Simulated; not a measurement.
# La2NiO4, PBEsol with spin-orbit coupling: a self-consistent calculation at fixed positions

Program: an electronic-structure code (development build), plane waves with its own PAW datasets. The cell is strained, with displaced atoms. It was generated, and needn't be a real material.

## Input

Lengths are in Å, energies in eV and positions fractional. Keys for the starting density, mixing and convergence are left out.

```yaml
crystal:
  lattice:
    - [-0.001437, 4.023952, -0.070347]
    - [3.954716, -0.001437, -0.032218]
    - [2.029351, 2.126352, -6.47335]
  atoms:
    - { symbol: La, position: [0.343656, 0.35513, 0.282373] }
    - { symbol: La, position: [0.626608, 0.67574, 0.714051] }
    - { symbol: Ni, position: [0.013761, 0.009099, 0.997346], spin: 2, spin_axis: [-0.00036, 0.99985, -0.01748] }
    - { symbol: O, position: [0.489339, 0.009364, 0.004532] }
    - { symbol: O, position: [0.036333, 0.520195, 0.994243] }
    - { symbol: O, position: [0.212456, 0.167192, 0.645861] }
    - { symbol: O, position: [0.839891, 0.856802, 0.345683] }
kpoints:
  mp_grid: { grid: [5, 5, 3], shift: [0.0, 0.0, 0.0] }
magnetization:
  noncollinear: true
  spin_orbit: true
scf:
  occupations: { method: fermi_dirac }
hamiltonian:
  pseudopotentials: { kind: paw_fr }
  xc: pbesol
basis:
  ecutwfc: 420
```

## Result

- Free energy: -20389.1530 eV per cell, -2912.7361 eV per atom (its zero depends on the PAW datasets)
- Energy extrapolated to zero smearing: -20389.1273 eV per cell
- Valence electrons: 64
- k-points at the start of the run: 75
- Spin: spinor wavefunctions
- Total spin moment of the cell: about (0.0, 1.2, 0.0) μB

Electrons near each atom are the smooth valence density's integral over a sphere (radii in Å: La 1.40, Ni 1.38, O 0.95). The spheres may overlap, only waves up to 11 Å⁻¹ are summed, and the values aren't ionic charges. The spin moments are the program's own, under a smooth weight round each atom that overlaps its neighbours', so an atom can show some of a neighbour's spin and they needn't add up to the total.

| Atom | Electrons | Spin moment (x, y, z), μB |
|---|---|---|
| La 1 | 8.13 | 0.00, 0.00, 0.00 |
| La 2 | 8.15 | 0.00, 0.00, 0.00 |
| Ni 3 | 17.95 | 0.00, 0.93, -0.02 |
| O 4 | 5.63 | 0.00, 0.09, 0.00 |
| O 5 | 5.64 | 0.00, 0.10, 0.00 |
| O 6 | 5.57 | 0.00, 0.07, 0.00 |
| O 7 | 5.56 | 0.00, 0.08, 0.00 |

Long-wave Fourier components of the smooth valence density, as its integral over the cell times exp(-iG·r), in electrons:

| h k l | d, Å | Re | Im |
|---|---|---|---|
| 0 0 1 | 6.418 | 17.9 | 0.10 |
| 1 0 1 | 3.877 | 13.0 | -3.71 |
| 1 0 0 | 3.800 | 11.5 | -4.09 |
| 0 1 1 | 3.797 | 10.3 | -0.07 |
| 0 1 0 | 3.762 | 14.6 | -0.35 |
| 0 0 2 | 3.209 | 12.3 | 0.21 |
| 1 0 2 | 2.984 | 11.5 | 0.39 |
| 0 1 2 | 2.928 | 11.2 | -0.88 |
| 0 1 -1 | 2.881 | 11.5 | -0.27 |
| 1 0 -1 | 2.880 | 11.3 | -0.75 |
| 1 -1 0 | 2.821 | 20.1 | 0.12 |
| 1 1 1 | 2.818 | 20.3 | -2.00 |
| 1 1 2 | 2.616 | -1.20 | 0.93 |
| 1 -1 1 | 2.595 | -0.93 | -0.45 |

This state isn't known to be the ground state.
